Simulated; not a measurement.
# Nd2Mn4Si4, PBE +U: a self-consistent calculation at fixed positions

Program: an electronic-structure code (development build), plane waves with its own PAW datasets. The cell matches entry 1008546 of the Crystallography Open Database, at 1.036 times its volume per atom.

## Input

Lengths are in Å, energies in eV and positions fractional. Keys for the starting density, mixing and convergence are left out.

```yaml
crystal:
  lattice:
    - [-2.02301693, 2.02301693, 5.31813605]
    - [4.04603386, -4.04603386, 10.63627211]
    - [2.02301693, 2.02301693, -5.31813605]
  atoms:
    - { symbol: Nd, position: [0.0, 0.0, 0.0], spin: 3.0 }
    - { symbol: Nd, position: [0.0, 0.5, 0.0], spin: -3.0 }
    - { symbol: Mn, position: [0.75, 0.125, 0.5], spin: 4.5 }
    - { symbol: Mn, position: [0.75, 0.625, 0.5], spin: -4.5 }
    - { symbol: Mn, position: [0.25, 0.375, 0.5], spin: 4.5 }
    - { symbol: Mn, position: [0.25, 0.875, 0.5], spin: -4.5 }
    - { symbol: Si, position: [0.3806, 0.1903, 0.0], spin: 0.0 }
    - { symbol: Si, position: [0.3806, 0.6903, 0.0], spin: 0.0 }
    - { symbol: Si, position: [0.6194, 0.3097, 0.0], spin: 0.0 }
    - { symbol: Si, position: [0.6194, 0.8097, 0.0], spin: 0.0 }
kpoints:
  mp_grid: { grid: [5, 3, 6], shift: [0.5, 0.5, 0.5] }
magnetization:
  spin_polarized: true
scf:
  occupations: { method: cold, width: 0.0147 }
hamiltonian:
  pseudopotentials: { kind: paw }
  xc: pbe
  hubbard:
    projectors: all-electron-ortho-atomic
    sites:
      - { species: Mn, l: d, u_eff: 6.1 }
      - { species: Nd, l: f, u_eff: 5.91 }
basis:
  ecutwfc: 420
```

## Result

- Free energy: -32792.8655 eV per cell, -3279.2865 eV per atom (its zero depends on the PAW datasets)
- Energy extrapolated to zero smearing: -32792.8655 eV per cell
- Valence electrons: 104
- k-points at the start of the run: 45
- Spin: collinear
- Total spin moment of the cell: about 10.5 μB

Electrons near each atom are the smooth valence density's integral over a sphere (radii in Å: Nd 1.40, Mn 1.40, Si 1.40). The spheres may overlap, only waves up to 11 Å⁻¹ are summed, and the values aren't ionic charges. The spin moments are the program's own, from other spheres that don't overlap.

| Atom | Electrons | Spin moment, μB |
|---|---|---|
| Nd 1 | 11.54 | -3.08 |
| Nd 2 | 11.54 | -3.08 |
| Mn 3 | 14.43 | 4.08 |
| Mn 4 | 14.43 | 4.08 |
| Mn 5 | 14.43 | 4.08 |
| Mn 6 | 14.43 | 4.08 |
| Si 7 | 3.69 | -0.12 |
| Si 8 | 3.69 | -0.12 |
| Si 9 | 3.69 | -0.12 |
| Si 10 | 3.69 | -0.12 |

Long-wave Fourier components of the smooth valence density, as its integral over the cell times exp(-iG·r), in electrons:

| h k l | d, Å | Re | Im |
|---|---|---|---|
| 1 2 -1 | 5.318 | -30.3 | 0.00 |
| 0 2 0 | 3.782 | 11.3 | 0.00 |
| 0 2 -1 | 3.782 | 11.3 | 0.00 |
| 1 0 0 | 3.782 | 11.3 | 0.00 |
| 1 0 -1 | 3.782 | 11.3 | 0.00 |
| 1 -2 0 | 2.861 | -24.1 | 0.00 |
| 0 0 1 | 2.861 | -24.1 | 0.00 |
| 1 4 -1 | 2.667 | 13.0 | 0.00 |
| 1 4 -2 | 2.667 | 13.0 | 0.00 |
| 2 2 -1 | 2.667 | 13.0 | 0.00 |
| 2 2 -2 | 2.667 | 13.0 | 0.00 |
| 2 4 -2 | 2.659 | 45.8 | 0.00 |
| 0 4 -1 | 2.519 | 46.7 | 0.00 |
| 1 2 0 | 2.519 | 46.7 | 0.00 |

This state isn't known to be the ground state. An open f shell has many self-consistent states, and a run often ends in a higher one.
